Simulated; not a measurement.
# Ag2Sb2Li4, r2SCAN: a self-consistent calculation at fixed positions

Program: an electronic-structure code (development build), plane waves with its own PAW datasets. The cell is strained, with displaced atoms. It was generated, and needn't be a real material.

## Input

Lengths are in Å, energies in eV and positions fractional. Keys for the starting density, mixing and convergence are left out.

```yaml
crystal:
  lattice:
    - [-3.354506, 6.588642, 3.354577]
    - [3.294342, -0.07447, 3.443352]
    - [3.274813, 3.281946, -0.054942]
  atoms:
    - { symbol: Ag, position: [0.379859, 0.167091, 0.772484] }
    - { symbol: Ag, position: [0.873015, 0.741055, 0.757067] }
    - { symbol: Sb, position: [0.990986, 0.030221, 0.930715] }
    - { symbol: Sb, position: [0.499345, 0.611106, 0.954213] }
    - { symbol: Li, position: [0.065579, 0.371241, 0.363603] }
    - { symbol: Li, position: [0.633995, 0.872327, 0.263157] }
    - { symbol: Li, position: [0.254668, 0.784356, 0.478647] }
    - { symbol: Li, position: [0.748339, 0.252902, 0.495589] }
kpoints:
  mp_grid: { grid: [3, 4, 5], shift: [0.0, 0.5, 0.5] }
magnetization:
  spin_polarized: false
scf:
  occupations: { method: gaussian, width: 0.0661 }
  lower_state_search: "off"
hamiltonian:
  pseudopotentials: { kind: paw }
  xc: r2scan
basis:
  ecutwfc: 500
```

## Result

- Free energy: -29028.1731 eV per cell, -3628.5216 eV per atom (its zero depends on the PAW datasets)
- Energy extrapolated to zero smearing: -29028.1731 eV per cell
- Valence electrons: 80
- k-points at the start of the run: 30
- Spin: not polarised

Electrons near each atom are the smooth valence density's integral over a sphere (radii in Å: Ag 1.40, Sb 1.40, Li 1.40). The spheres may overlap, only waves up to 11 Å⁻¹ are summed, and the values aren't ionic charges.

| Atom | Electrons |
|---|---|
| Ag 1 | 18.09 |
| Ag 2 | 18.39 |
| Sb 3 | 13.51 |
| Sb 4 | 13.22 |
| Li 5 | 2.92 |
| Li 6 | 2.73 |
| Li 7 | 2.50 |
| Li 8 | 2.64 |

Long-wave Fourier components of the smooth valence density, as the integral over the cell of the density times exp(-iG·r), in electrons:

| h k l | d, Å | Re | Im |
|---|---|---|---|
| 1 0 0 | 7.708 | -0.02 | 2.18 |
| 0 1 0 | 4.161 | 9.63 | 6.98 |
| 1 0 1 | 4.016 | -2.80 | 1.07 |
| 0 1 1 | 3.965 | 0.58 | 12.9 |
| 1 -1 0 | 3.921 | 27.5 | -12.0 |
| 0 0 1 | 3.889 | 17.1 | 32.9 |
| 2 0 0 | 3.854 | 19.0 | 27.1 |
| 1 1 1 | 3.806 | 0.44 | -20.6 |
| 1 1 0 | 3.447 | -6.09 | 4.24 |
| 2 0 1 | 3.305 | -9.29 | 11.4 |
| 1 -1 -1 | 3.299 | -2.84 | -14.0 |
| 1 0 -1 | 3.102 | -2.34 | -0.99 |
| 2 -1 0 | 3.071 | 2.24 | 4.25 |
| 2 1 1 | 3.042 | -3.34 | 6.38 |

This state isn't known to be the ground state.
